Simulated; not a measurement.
# Bi2Rh2Eu2, PBE: a self-consistent calculation at fixed positions

Program: an electronic-structure code (development build), plane waves with its own PAW datasets. The cell is a known structure type with other elements put in, then strained and with its atoms displaced. It was generated, and needn't be a real material.

## Input

Lengths are in Å, energies in eV and positions fractional. Keys for the starting density, mixing and convergence are left out.

```yaml
crystal:
  lattice:
    - [4.717016, 0.019834, -0.053922]
    - [-2.341331, 4.135769, 0.013351]
    - [-0.089988, -0.026226, 7.987221]
  atoms:
    - { symbol: Bi, position: [0.331505, 0.659751, 0.2502] }
    - { symbol: Bi, position: [0.657543, 0.335683, 0.749513] }
    - { symbol: Rh, position: [0.328167, 0.671553, 0.747835] }
    - { symbol: Rh, position: [0.669802, 0.325286, 0.258166] }
    - { symbol: Eu, position: [0.002687, 0.002278, 0.999774] }
    - { symbol: Eu, position: [0.009825, 0.999249, 0.49881] }
kpoints:
  mp_grid: { grid: [5, 4, 3], shift: [0.5, 0.5, 0.0] }
magnetization:
  spin_polarized: false
scf:
  occupations: { method: fermi_dirac }
  lower_state_search: "off"
hamiltonian:
  pseudopotentials: { kind: paw }
  xc: pbe
basis:
  ecutwfc: 420
```

## Result

- Free energy: -55122.0837 eV per cell, -9187.0139 eV per atom (its zero depends on the PAW datasets)
- Energy extrapolated to zero smearing: -55121.2072 eV per cell
- Valence electrons: 98
- k-points at the start of the run: 30
- Spin: not polarised

Electrons near each atom are the smooth valence density's integral over a sphere (radii in Å: Bi 1.40, Rh 1.40, Eu 1.40). The spheres may overlap, only waves up to 11 Å⁻¹ are summed, and the values aren't ionic charges.

| Atom | Electrons |
|---|---|
| Bi 1 | 12.98 |
| Bi 2 | 12.98 |
| Rh 3 | 16.15 |
| Rh 4 | 16.15 |
| Eu 5 | 14.67 |
| Eu 6 | 14.68 |

Long-wave Fourier components of the smooth valence density, as its integral over the cell times exp(-iG·r), in electrons:

| h k l | d, Å | Re | Im |
|---|---|---|---|
| 0 0 1 | 7.986 | -1.09 | -0.07 |
| 0 1 0 | 4.146 | 0.96 | -0.40 |
| 1 0 0 | 4.114 | 0.70 | -1.41 |
| 1 -1 0 | 4.085 | -0.06 | -0.97 |
| 0 0 2 | 3.993 | -22.5 | 1.16 |
| 1 0 -1 | 3.692 | -5.11 | 0.58 |
| 0 1 -1 | 3.689 | 6.16 | 0.28 |
| 0 1 1 | 3.670 | -5.38 | 0.16 |
| 1 -1 -1 | 3.661 | 4.13 | 0.79 |
| 1 0 1 | 3.623 | 5.96 | -0.41 |
| 1 -1 1 | 3.613 | -3.18 | 1.45 |
| 1 0 -2 | 2.899 | 37.5 | -0.16 |
| 0 1 -2 | 2.885 | 34.9 | 0.24 |
| 1 -1 -2 | 2.879 | 35.7 | -0.32 |

This state isn't known to be the ground state.
